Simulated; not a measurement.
# Si4Pr2, PBE: a self-consistent calculation at fixed positions

Program: an electronic-structure code (development build), plane waves with its own PAW datasets. The cell is a known structure type with other elements put in, at an estimated volume. It was generated, and needn't be a real material.

## Input

Lengths are in Å, energies in eV and positions fractional. Keys for the starting density, mixing and convergence are left out.

```yaml
crystal:
  lattice:
    - [0.0, 6.72490166, 0.0]
    - [-1.94131331, 3.36245083, 4.17870808]
    - [1.94131331, 3.36245083, 4.17870808]
  atoms:
    - { symbol: Si, position: [0.08335, 0.25005, 0.24995] }
    - { symbol: Si, position: [0.58335, 0.75005, 0.74995] }
    - { symbol: Si, position: [0.41665, 0.25005, 0.24995] }
    - { symbol: Si, position: [0.91665, 0.75005, 0.74995] }
    - { symbol: Pr, position: [0.0, 0.0, 0.0], spin: 2.0 }
    - { symbol: Pr, position: [0.5, 0.5, 0.5], spin: -2.0 }
kpoints:
  mp_grid: { grid: [4, 5, 5], shift: [0.0, 0.0, 0.0] }
magnetization:
  spin_polarized: true
scf:
  occupations: { method: methfessel_paxton, width: 0.0105 }
hamiltonian:
  pseudopotentials: { kind: paw }
  xc: pbe
basis:
  ecutwfc: 420
```

## Result

- Free energy: -16415.7414 eV per cell, -2735.9569 eV per atom (its zero depends on the PAW datasets)
- Energy extrapolated to zero smearing: -16415.7414 eV per cell
- Valence electrons: 42
- k-points at the start of the run: 51 (the crystal's symmetry wasn't imposed)
- Spin: collinear
- Total spin moment of the cell: about 0.0 μB

Electrons near each atom are the smooth valence density's integral over a sphere (radii in Å: Si 1.40, Pr 1.40). The spheres may overlap, only waves up to 11 Å⁻¹ are summed, and the values aren't ionic charges. The spin moments are the program's own, from other spheres that don't overlap.

| Atom | Electrons | Spin moment, μB |
|---|---|---|
| Si 1 | 3.90 | 0.00 |
| Si 2 | 3.90 | 0.00 |
| Si 3 | 3.90 | 0.00 |
| Si 4 | 3.90 | 0.00 |
| Pr 5 | 10.58 | 1.95 |
| Pr 6 | 10.58 | -1.95 |

Long-wave Fourier components of the smooth valence density, as the integral over the cell of the density times exp(-iG·r), in electrons:

| h k l | d, Å | Re | Im |
|---|---|---|---|
| 0 1 1 | 4.179 | 7.93 | 0.00 |
| 1 0 1 | 3.362 | 10.1 | 0.00 |
| 1 1 0 | 3.362 | 10.1 | 0.00 |
| 2 1 1 | 3.362 | 10.1 | 0.00 |
| 1 0 -1 | 2.620 | 10.3 | 0.00 |
| 1 1 2 | 2.620 | 10.3 | 0.00 |
| 1 2 1 | 2.620 | 10.3 | 0.00 |
| 1 -1 0 | 2.620 | 10.3 | 0.00 |
| 2 0 0 | 2.620 | 10.4 | 0.00 |
| 2 2 2 | 2.620 | 10.4 | 0.00 |
| 0 2 2 | 2.089 | 5.79 | 0.00 |
| 0 1 -1 | 1.941 | 4.29 | 0.00 |
| 3 1 2 | 1.941 | 4.27 | 0.00 |
| 3 2 1 | 1.941 | 4.27 | 0.00 |

This state isn't known to be the ground state. An open f shell has many self-consistent states, and a run often ends in a higher one.
